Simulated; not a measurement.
# Ni2Te2, PBE with spin-orbit coupling: a self-consistent calculation at fixed positions

Program: an electronic-structure code (development build), plane waves with its own PAW datasets. The cell is a known structure type with other elements put in, at an estimated volume. It was generated, and needn't be a real material.

## Input

Lengths are in Å, energies in eV and positions fractional. Keys for the starting density, mixing and convergence are left out.

```yaml
crystal:
  lattice:
    - [2.1352289, 3.29994992, 0.0]
    - [2.1352289, -3.29994992, 0.0]
    - [1.36659145, 0.0, -6.65752727]
  atoms:
    - { symbol: Ni, position: [0.0, 0.0, 0.0], spin: 2, spin_axis: [0.54325, 0.83957, 0.0] }
    - { symbol: Ni, position: [0.0, 0.0, 0.5], spin: 2, spin_axis: [0.54325, 0.83957, 0.0] }
    - { symbol: Te, position: [0.32, 0.68, 0.75] }
    - { symbol: Te, position: [0.68, 0.32, 0.25] }
kpoints:
  mp_grid: { grid: [5, 5, 3], shift: [0.0, 0.0, 0.0] }
magnetization:
  noncollinear: true
  spin_orbit: true
scf:
  occupations: { method: gaussian, width: 0.0129 }
hamiltonian:
  pseudopotentials: { kind: paw_fr }
  xc: pbe
basis:
  ecutwfc: 420
```

## Result

- Free energy: -25644.8884 eV per cell, -6411.2221 eV per atom (its zero depends on the PAW datasets)
- Energy extrapolated to zero smearing: -25644.8882 eV per cell
- Valence electrons: 68
- k-points at the start of the run: 38
- Spin: spinor wavefunctions
- Total spin moment of the cell: about (0.1, 0.0, 0.0) μB

Electrons near each atom are the smooth valence density's integral over a sphere (radii in Å: Ni 1.38, Te 1.40). The spheres may overlap, only waves up to 11 Å⁻¹ are summed, and the values aren't ionic charges. The spin moments are the program's own, under a smooth weight round each atom that overlaps its neighbours', so an atom can show some of a neighbour's spin and they needn't add up to the total.

| Atom | Electrons | Spin moment (x, y, z), μB |
|---|---|---|
| Ni 1 | 17.28 | 0.19, -0.16, -0.01 |
| Ni 2 | 17.28 | -0.15, 0.17, 0.01 |
| Te 3 | 14.05 | 0.00, 0.00, 0.00 |
| Te 4 | 14.05 | 0.00, 0.00, 0.00 |

Long-wave Fourier components of the smooth valence density, as its integral over the cell times exp(-iG·r), in electrons:

| h k l | d, Å | Re | Im |
|---|---|---|---|
| 0 1 0 | 3.533 | 20.1 | 0.00 |
| 1 0 0 | 3.533 | 20.1 | 0.00 |
| 0 1 1 | 3.367 | -18.5 | 0.00 |
| 1 0 1 | 3.367 | 18.5 | 0.00 |
| 0 0 2 | 3.329 | 8.13 | 0.00 |
| 1 -1 0 | 3.300 | 15.5 | 0.00 |
| 1 -1 1 | 2.957 | -14.2 | 0.00 |
| 1 -1 -1 | 2.957 | 14.2 | 0.00 |
| 0 1 -1 | 2.922 | 16.5 | 0.00 |
| 1 0 -1 | 2.922 | -16.5 | 0.00 |
| 0 1 2 | 2.659 | 32.7 | 0.00 |
| 1 0 2 | 2.659 | 32.7 | 0.00 |
| 1 -1 2 | 2.344 | 32.8 | 0.00 |
| 1 -1 -2 | 2.344 | 32.8 | 0.00 |

This state isn't known to be the ground state.
